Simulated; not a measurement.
# I6HgAs2, r2SCAN0: a self-consistent calculation at fixed positions

Program: an electronic-structure code (development build), plane waves with its own PAW datasets. The cell is a known structure type with other elements put in, at an estimated volume. It was generated, and needn't be a real material.

## Input

Lengths are in Å, energies in eV and positions fractional. Keys for the starting density, mixing and convergence are left out.

```yaml
crystal:
  lattice:
    - [0.0, 5.622782, 5.622782]
    - [5.622782, 0.0, 5.622782]
    - [5.622782, 5.622782, 0.0]
  atoms:
    - { symbol: I, position: [0.7563, 0.2437, 0.2437] }
    - { symbol: I, position: [0.2437, 0.7563, 0.2437] }
    - { symbol: I, position: [0.2437, 0.7563, 0.7563] }
    - { symbol: I, position: [0.7563, 0.2437, 0.7563] }
    - { symbol: I, position: [0.2437, 0.2437, 0.7563] }
    - { symbol: I, position: [0.7563, 0.7563, 0.2437] }
    - { symbol: Hg, position: [0.0, 0.0, 0.0] }
    - { symbol: As, position: [0.25, 0.25, 0.25] }
    - { symbol: As, position: [0.75, 0.75, 0.75] }
kpoints:
  mp_grid: { grid: [2, 2, 2], shift: [0, 0, 0] }
magnetization:
  spin_polarized: false
scf:
  occupations: { method: fermi_dirac }
hamiltonian:
  pseudopotentials: { kind: paw }
  xc: r2scan0
basis:
  ecutwfc: 500
```

## Result

The hybrid ran on the mesh above. Its free energy and density were then corrected to a 3×3×3 mesh, by adding the change that an r2SCAN run showed between the two meshes.

- Free energy: -68712.1108 eV per cell, -7634.6790 eV per atom (its zero depends on the PAW datasets)
- Valence electrons: 152
- k-points at the start of the run: 3
- Spin: not polarised

Electrons near each atom are the smooth valence density's integral over a sphere (radii in Å: I 1.40, Hg 1.40, As 1.40). The spheres may overlap, only waves up to 11 Å⁻¹ are summed, and the values aren't ionic charges.

| Atom | Electrons |
|---|---|
| I 1 | 15.02 |
| I 2 | 15.02 |
| I 3 | 15.02 |
| I 4 | 15.02 |
| I 5 | 15.02 |
| I 6 | 15.02 |
| Hg 7 | 18.76 |
| As 8 | 13.19 |
| As 9 | 13.19 |

Long-wave Fourier components of the smooth valence density, as its integral over the cell times exp(-iG·r), in electrons:

| h k l | d, Å | Re | Im |
|---|---|---|---|
| 1 1 1 | 6.493 | 21.3 | 0.00 |
| 0 1 0 | 6.493 | 21.3 | 0.00 |
| 1 0 0 | 6.493 | 21.3 | 0.00 |
| 0 0 1 | 6.493 | 21.3 | 0.00 |
| 0 1 1 | 5.623 | 20.1 | 0.00 |
| 1 0 1 | 5.623 | 20.1 | 0.00 |
| 1 1 0 | 5.623 | 20.1 | 0.00 |
| 0 1 -1 | 3.976 | 13.2 | 0.00 |
| 1 0 -1 | 3.976 | 13.2 | 0.00 |
| 1 1 2 | 3.976 | 13.2 | 0.00 |
| 1 2 1 | 3.976 | 13.2 | 0.00 |
| 1 -1 0 | 3.976 | 13.2 | 0.00 |
| 2 1 1 | 3.976 | 13.2 | 0.00 |
| 1 2 2 | 3.391 | 12.8 | 0.00 |

This state isn't known to be the ground state.
